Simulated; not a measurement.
# NbRu, PBE: a self-consistent calculation at fixed positions

Program: an electronic-structure code (development build), plane waves with its own PAW datasets. The cell is a known structure type with other elements put in, at an estimated volume. It was generated, and needn't be a real material.

## Input

Lengths are in Å, energies in eV and positions fractional. Keys for the starting density, mixing and convergence are left out.

```yaml
crystal:
  lattice:
    - [3.095335, 0.0, 0.0]
    - [0.0, 3.095335, 0.0]
    - [0.0, 0.0, 3.286691]
  atoms:
    - { symbol: Nb, position: [0.5, 0.5, 0.5] }
    - { symbol: Ru, position: [0.0, 0.0, 0.0] }
kpoints:
  mp_grid: { grid: [6, 6, 6], shift: [0.0, 0.0, 0.0] }
magnetization:
  spin_polarized: false
scf:
  occupations: { method: cold, width: 0.2018 }
  lower_state_search: "off"
hamiltonian:
  pseudopotentials: { kind: paw }
  xc: pbe
basis:
  ecutwfc: 420
```

## Result

- Free energy: -10431.3281 eV per cell, -5215.6641 eV per atom (its zero depends on the PAW datasets)
- Energy extrapolated to zero smearing: -10431.3276 eV per cell
- Valence electrons: 29
- k-points at the start of the run: 40
- Spin: not polarised

Electrons near each atom are the smooth valence density's integral over a sphere (radii in Å: Nb 1.40, Ru 1.40). The spheres may overlap, only waves up to 11 Å⁻¹ are summed, and the values aren't ionic charges.

| Atom | Electrons |
|---|---|
| Nb 1 | 11.48 |
| Ru 2 | 15.34 |

Long-wave Fourier components of the smooth valence density, as its integral over the cell times exp(-iG·r), in electrons:

| h k l | d, Å | Re | Im |
|---|---|---|---|
| 0 0 1 | 3.287 | 2.99 | 0.00 |
| 0 1 0 | 3.095 | 2.94 | 0.00 |
| 1 0 0 | 3.095 | 2.94 | 0.00 |
| 0 1 1 | 2.253 | 11.4 | 0.00 |
| 0 1 -1 | 2.253 | 11.4 | 0.00 |
| 1 0 1 | 2.253 | 11.4 | 0.00 |
| 1 0 -1 | 2.253 | 11.4 | 0.00 |
| 1 1 0 | 2.189 | 11.0 | 0.00 |
| 1 -1 0 | 2.189 | 11.0 | 0.00 |
| 1 1 1 | 1.822 | 1.78 | 0.00 |
| 1 1 -1 | 1.822 | 1.78 | 0.00 |
| 1 -1 1 | 1.822 | 1.78 | 0.00 |
| 1 -1 -1 | 1.822 | 1.78 | 0.00 |
| 0 0 2 | 1.643 | 6.20 | 0.00 |

This state isn't known to be the ground state.
